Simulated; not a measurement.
# TlFeCl4, LC-ωPBE: a self-consistent calculation at fixed positions

Program: an electronic-structure code (development build), plane waves with its own PAW datasets. The cell is a known structure type with other elements put in, at an estimated volume. It was generated, and needn't be a real material.

## Input

Lengths are in Å, energies in eV and positions fractional. Keys for the starting density, mixing and convergence are left out.

```yaml
crystal:
  lattice:
    - [4.373175, 0.0, 0.0]
    - [0.0, 4.373175, 0.0]
    - [0.0, 0.0, 7.694981]
  atoms:
    - { symbol: Tl, position: [0.5, 0.5, 0.5] }
    - { symbol: Fe, position: [0.0, 0.0, 0.0], spin: 4.0 }
    - { symbol: Cl, position: [0.5, 0.0, 0.0] }
    - { symbol: Cl, position: [0.0, 0.5, 0.0] }
    - { symbol: Cl, position: [0.0, 0.0, 0.2728] }
    - { symbol: Cl, position: [0.0, 0.0, 0.7272] }
kpoints:
  mp_grid: { grid: [4, 4, 3], shift: [0, 0, 0] }
magnetization:
  spin_polarized: true
scf:
  occupations: { method: methfessel_paxton, width: 0.0554 }
hamiltonian:
  pseudopotentials: { kind: paw }
  xc: lc_wpbe
basis:
  ecutwfc: 420
```

## Result

- Free energy: -20241.4194 eV per cell, -3373.5699 eV per atom (its zero depends on the PAW datasets)
- Energy extrapolated to zero smearing: -20241.4194 eV per cell
- Valence electrons: 57
- k-points at the start of the run: 12
- Spin: collinear
- Total spin moment of the cell: about 3.0 μB

Electrons near each atom are the smooth valence density's integral over a sphere (radii in Å: Tl 1.40, Fe 1.40, Cl 1.28). The spheres may overlap, only waves up to 11 Å⁻¹ are summed, and the values aren't ionic charges. The spin moments are the program's own, from other spheres that don't overlap.

| Atom | Electrons | Spin moment, μB |
|---|---|---|
| Tl 1 | 11.05 | 0.00 |
| Fe 2 | 16.47 | 2.66 |
| Cl 3 | 6.46 | 0.06 |
| Cl 4 | 6.46 | 0.06 |
| Cl 5 | 6.35 | -0.03 |
| Cl 6 | 6.35 | -0.03 |

Long-wave Fourier components of the smooth valence density, as its integral over the cell times exp(-iG·r), in electrons:

| h k l | d, Å | Re | Im |
|---|---|---|---|
| 0 0 1 | 7.695 | 14.4 | 0.00 |
| 0 1 0 | 4.373 | 14.1 | 0.00 |
| 1 0 0 | 4.373 | 14.1 | 0.00 |
| 0 0 2 | 3.848 | 21.3 | 0.00 |
| 0 1 1 | 3.802 | 19.6 | 0.00 |
| 0 1 -1 | 3.802 | 19.6 | 0.00 |
| 1 0 1 | 3.802 | 19.6 | 0.00 |
| 1 0 -1 | 3.802 | 19.6 | 0.00 |
| 1 1 0 | 3.092 | 18.4 | 0.00 |
| 1 -1 0 | 3.092 | 18.5 | 0.00 |
| 0 1 2 | 2.889 | -2.21 | 0.00 |
| 0 1 -2 | 2.889 | -2.21 | 0.00 |
| 1 0 2 | 2.889 | -2.21 | 0.00 |
| 1 0 -2 | 2.889 | -2.21 | 0.00 |

This state isn't known to be the ground state.
